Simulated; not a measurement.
# KMn2O3, a composed functional: a self-consistent calculation at fixed positions

Program: an electronic-structure code (development build), plane waves with its own PAW datasets. The cell is a known structure type with other elements put in, then strained and with its atoms displaced. It was generated, and needn't be a real material.

## Input

Lengths are in Å, energies in eV and positions fractional. Keys for the starting density, mixing and convergence are left out.

```yaml
crystal:
  lattice:
    - [0.000207, 0.060187, 3.531102]
    - [-0.042938, -4.371921, -0.074302]
    - [5.540954, 2.209561, -1.728081]
  atoms:
    - { symbol: K, position: [0.551162, 0.055397, 0.0244] }
    - { symbol: Mn, position: [0.244104, 0.636628, 0.36418], spin: 4.5 }
    - { symbol: Mn, position: [0.774458, 0.29276, 0.615455], spin: 4.5 }
    - { symbol: O, position: [0.221458, 0.258128, 0.387217] }
    - { symbol: O, position: [0.758089, 0.807037, 0.583795] }
    - { symbol: O, position: [0.027064, 0.55067, 0.034782] }
kpoints:
  mp_grid: { grid: [3, 3, 2], shift: [0, 0, 0] }
magnetization:
  spin_polarized: true
scf:
  occupations: { method: fermi_dirac, width: 0.0113 }
  lower_state_search: full
hamiltonian:
  pseudopotentials: { kind: paw }
  xc: { exchange: pbesol, correlation: pbesol, exx: { coeff: 0.129 } }
basis:
  ecutwfc: 420
```

## Result

The hybrid ran on the mesh above. Its free energy and density were then corrected to a 5×5×3 mesh, by adding the change that a PBEsol run showed between the two meshes.

- Free energy: -10951.5005 eV per cell, -1825.2501 eV per atom (its zero depends on the PAW datasets)
- Valence electrons: 57
- k-points at the start of the run: 10
- Spin: collinear
- Total spin moment of the cell: about 0.9 μB

Electrons near each atom are the smooth valence density's integral over a sphere (radii in Å: K 1.40, Mn 1.40, O 0.95). The spheres may overlap, only waves up to 11 Å⁻¹ are summed, and the values aren't ionic charges. The spin moments are the program's own, from other spheres that don't overlap.

| Atom | Electrons | Spin moment, μB |
|---|---|---|
| K 1 | 7.92 | 0.00 |
| Mn 2 | 15.37 | -2.84 |
| Mn 3 | 14.09 | 3.98 |
| O 4 | 5.76 | 0.03 |
| O 5 | 5.66 | -0.03 |
| O 6 | 5.60 | -0.02 |

Long-wave Fourier components of the smooth valence density, as its integral over the cell times exp(-iG·r), in electrons:

| h k l | d, Å | Re | Im |
|---|---|---|---|
| 0 0 1 | 5.519 | -14.6 | -4.36 |
| 0 1 -1 | 4.090 | -1.45 | -3.17 |
| 0 1 0 | 4.036 | -8.40 | -3.28 |
| 1 0 -1 | 3.362 | 17.9 | -0.74 |
| 1 0 0 | 3.361 | 2.70 | 0.99 |
| 0 1 -2 | 2.842 | 10.8 | 3.82 |
| 1 -1 0 | 2.792 | -18.1 | 6.58 |
| 0 1 1 | 2.788 | 12.6 | 6.03 |
| 0 0 2 | 2.759 | 11.0 | -2.86 |
| 1 1 -1 | 2.701 | -19.1 | -0.40 |
| 1 0 -2 | 2.547 | -25.7 | 5.37 |
| 1 0 1 | 2.546 | -19.7 | -0.55 |
| 1 -1 1 | 2.504 | 2.36 | -5.23 |
| 1 -1 -1 | 2.479 | -7.23 | -5.44 |

This state isn't known to be the ground state.
